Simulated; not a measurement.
# NbPd3, PBE: a self-consistent calculation at fixed positions

Program: an electronic-structure code (development build), plane waves with its own PAW datasets. The cell matches entry 1538101 of the Crystallography Open Database, at 1.024 times its volume per atom.

## Input

Lengths are in Å, energies in eV and positions fractional. Keys for the starting density, mixing and convergence are left out.

```yaml
crystal:
  lattice:
    - [0.0, 3.925545, 0.0]
    - [3.925545, 0.0, 0.0]
    - [1.962773, 1.962773, -3.987528]
  atoms:
    - { symbol: Nb, position: [0.0, 0.0, 0.0] }
    - { symbol: Pd, position: [0.75, 0.25, 0.5] }
    - { symbol: Pd, position: [0.25, 0.75, 0.5] }
    - { symbol: Pd, position: [0.5, 0.5, 0.0] }
kpoints:
  mp_grid: { grid: [5, 5, 5], shift: [0.0, 0.0, 0.5] }
magnetization:
  spin_polarized: false
scf:
  occupations: { method: fermi_dirac }
  lower_state_search: "off"
hamiltonian:
  pseudopotentials: { kind: paw }
  xc: pbe
basis:
  ecutwfc: 420
```

## Result

- Free energy: -25472.6129 eV per cell, -6368.1532 eV per atom (its zero depends on the PAW datasets)
- Energy extrapolated to zero smearing: -25472.5859 eV per cell
- Valence electrons: 67
- k-points at the start of the run: 18
- Spin: not polarised

Electrons near each atom are the smooth valence density's integral over a sphere (radii in Å: Nb 1.40, Pd 1.40). The spheres may overlap, only waves up to 11 Å⁻¹ are summed, and the values aren't ionic charges.

| Atom | Electrons |
|---|---|
| Nb 1 | 11.26 |
| Pd 2 | 17.48 |
| Pd 3 | 17.48 |
| Pd 4 | 17.50 |

Long-wave Fourier components of the smooth valence density, as its integral over the cell times exp(-iG·r), in electrons:

| h k l | d, Å | Re | Im |
|---|---|---|---|
| 0 0 1 | 3.987 | -5.25 | 0.00 |
| 0 1 0 | 3.522 | -5.16 | 0.00 |
| 0 1 1 | 3.522 | -5.16 | 0.00 |
| 1 0 0 | 3.522 | -5.16 | 0.00 |
| 1 0 1 | 3.522 | -5.16 | 0.00 |
| 1 1 1 | 2.776 | -4.76 | 0.00 |
| 1 -1 0 | 2.776 | -4.76 | 0.00 |
| 1 1 0 | 2.278 | 31.0 | 0.00 |
| 1 -1 1 | 2.278 | 31.0 | 0.00 |
| 1 -1 -1 | 2.278 | 31.0 | 0.00 |
| 1 1 2 | 2.278 | 31.0 | 0.00 |
| 0 1 2 | 2.201 | -4.08 | 0.00 |
| 0 1 -1 | 2.201 | -4.08 | 0.00 |
| 1 0 2 | 2.201 | -4.08 | 0.00 |

This state isn't known to be the ground state.
